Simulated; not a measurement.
# FPd, PBE with spin-orbit coupling: a self-consistent calculation at fixed positions

Program: an electronic-structure code (development build), plane waves with its own PAW datasets. The cell is a known structure type with other elements put in, at an estimated volume. It was generated, and needn't be a real material.

## Input

Lengths are in Å, energies in eV and positions fractional. Keys for the starting density, mixing and convergence are left out.

```yaml
crystal:
  lattice:
    - [0.0, 2.414838, 2.414838]
    - [2.414838, 0.0, 2.414838]
    - [2.414838, 2.414838, 0.0]
  atoms:
    - { symbol: F, position: [0.0, 0.0, 0.0] }
    - { symbol: Pd, position: [0.25, 0.25, 0.25], spin: 1, spin_axis: [0.70711, 0.70711, 0.0] }
kpoints:
  mp_grid: { grid: [6, 6, 6], shift: [0.0, 0.0, 0.0] }
magnetization:
  noncollinear: true
  spin_orbit: true
scf:
  occupations: { method: fermi_dirac }
hamiltonian:
  pseudopotentials: { kind: paw_fr }
  xc: pbe
basis:
  ecutwfc: 420
```

## Result

- Free energy: -7780.3014 eV per cell, -3890.1507 eV per atom (its zero depends on the PAW datasets)
- Energy extrapolated to zero smearing: -7780.2566 eV per cell
- Valence electrons: 25
- k-points at the start of the run: 75
- Spin: spinor wavefunctions
- Total spin moment of the cell: about (0.7, 0.7, 0.0) μB

Electrons near each atom are the smooth valence density's integral over a sphere (radii in Å: F 0.96, Pd 1.40). The spheres may overlap, only waves up to 11 Å⁻¹ are summed, and the values aren't ionic charges. The spin moments are the program's own, under a smooth weight round each atom that overlaps its neighbours', so an atom can show some of a neighbour's spin and they needn't add up to the total.

| Atom | Electrons | Spin moment (x, y, z), μB |
|---|---|---|
| F 1 | 6.76 | 0.18, 0.18, 0.00 |
| Pd 2 | 17.24 | 0.52, 0.52, 0.00 |

Long-wave Fourier components of the smooth valence density, as its integral over the cell times exp(-iG·r), in electrons:

| h k l | d, Å | Re | Im |
|---|---|---|---|
| 0 0 1 | 2.788 | 5.15 | -11.0 |
| 0 1 0 | 2.788 | 5.15 | -11.0 |
| 1 0 0 | 2.788 | 5.15 | -11.0 |
| 1 1 1 | 2.788 | 5.15 | 11.0 |
| 0 1 1 | 2.415 | -4.83 | 0.00 |
| 1 0 1 | 2.415 | -4.83 | 0.00 |
| 1 1 0 | 2.415 | -4.83 | 0.00 |
| 0 1 -1 | 1.708 | 8.97 | 0.00 |
| 1 0 -1 | 1.708 | 8.97 | 0.00 |
| 1 1 2 | 1.708 | 8.97 | 0.00 |
| 1 2 1 | 1.708 | 8.97 | 0.00 |
| 1 -1 0 | 1.708 | 8.97 | 0.00 |
| 2 1 1 | 1.708 | 8.97 | 0.00 |
| 0 1 2 | 1.456 | 2.52 | 3.95 |

This state isn't known to be the ground state.
